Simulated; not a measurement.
# Ca3SnOCu3VSe4, r2SCAN: a self-consistent calculation at fixed positions

Program: an electronic-structure code (development build), plane waves with its own PAW datasets. The cell is a stack of two films. It was generated, and needn't be a real material.

## Input

Lengths are in Å, energies in eV and positions fractional. Keys for the starting density, mixing and convergence are left out.

```yaml
crystal:
  lattice:
    - [5.220702, -0.07152, -0.045891]
    - [-0.07152, 5.413063, -0.017464]
    - [-0.098003, -0.037295, 10.99211]
  atoms:
    - { symbol: Ca, position: [0.934373, 0.406523, 0.091749] }
    - { symbol: Ca, position: [0.933126, 0.917037, 0.284045] }
    - { symbol: Ca, position: [0.437815, 0.916887, 0.092918] }
    - { symbol: Sn, position: [0.435879, 0.414261, 0.2797] }
    - { symbol: O, position: [0.939409, 0.922337, 0.095942] }
    - { symbol: Cu, position: [0.214024, 0.045402, 0.7409] }
    - { symbol: Cu, position: [0.723332, 0.054277, 0.460074] }
    - { symbol: Cu, position: [0.218177, 0.553568, 0.462709] }
    - { symbol: V, position: [0.219147, 0.050315, 0.460056] }
    - { symbol: Se, position: [0.975158, 0.807568, 0.893232] }
    - { symbol: Se, position: [0.467258, 0.296632, 0.891487] }
    - { symbol: Se, position: [0.462391, 0.806963, 0.597498] }
    - { symbol: Se, position: [0.968262, 0.288338, 0.59944] }
kpoints:
  mp_grid: { grid: [4, 4, 2], shift: [0.0, 0.0, 0.0] }
magnetization:
  spin_polarized: false
scf:
  occupations: { method: fermi_dirac }
  lower_state_search: "off"
hamiltonian:
  pseudopotentials: { kind: paw }
  xc: r2scan
basis:
  ecutwfc: 500
```

## Result

- Free energy: -56798.1353 eV per cell, -4369.0873 eV per atom (its zero depends on the PAW datasets)
- Energy extrapolated to zero smearing: -56798.0021 eV per cell
- Valence electrons: 184
- k-points at the start of the run: 20
- Spin: not polarised

Electrons near each atom are the smooth valence density's integral over a sphere (radii in Å: Ca 1.40, Sn 1.40, O 0.95, Cu 1.40, V 1.40, Se 1.40). The spheres may overlap, only waves up to 11 Å⁻¹ are summed, and the values aren't ionic charges.

| Atom | Electrons |
|---|---|
| Ca 1 | 8.33 |
| Ca 2 | 8.86 |
| Ca 3 | 8.35 |
| Sn 4 | 12.33 |
| O 5 | 5.61 |
| Cu 6 | 18.47 |
| Cu 7 | 18.72 |
| Cu 8 | 18.69 |
| V 9 | 12.25 |
| Se 10 | 14.80 |
| Se 11 | 14.89 |
| Se 12 | 15.14 |
| Se 13 | 15.15 |

Long-wave Fourier components of the smooth valence density, as its integral over the cell times exp(-iG·r), in electrons:

| h k l | d, Å | Re | Im |
|---|---|---|---|
| 0 0 1 | 10.991 | -34.1 | 8.05 |
| 0 0 2 | 5.495 | 28.7 | 8.63 |
| 0 1 0 | 5.412 | 31.6 | -9.14 |
| 1 0 0 | 5.219 | 8.29 | -27.7 |
| 0 1 -1 | 4.868 | -10.6 | -9.21 |
| 0 1 1 | 4.841 | -2.86 | 20.3 |
| 1 0 -1 | 4.747 | -12.8 | 9.09 |
| 1 0 1 | 4.682 | 16.5 | 16.4 |
| 0 1 -2 | 3.869 | -5.70 | 7.07 |
| 0 1 2 | 3.842 | 0.92 | 1.92 |
| 1 0 -2 | 3.818 | -1.38 | 13.1 |
| 1 -1 0 | 3.808 | 4.88 | 4.54 |
| 1 0 2 | 3.751 | 7.77 | 3.80 |
| 1 1 0 | 3.707 | 9.75 | 12.4 |

This state isn't known to be the ground state.
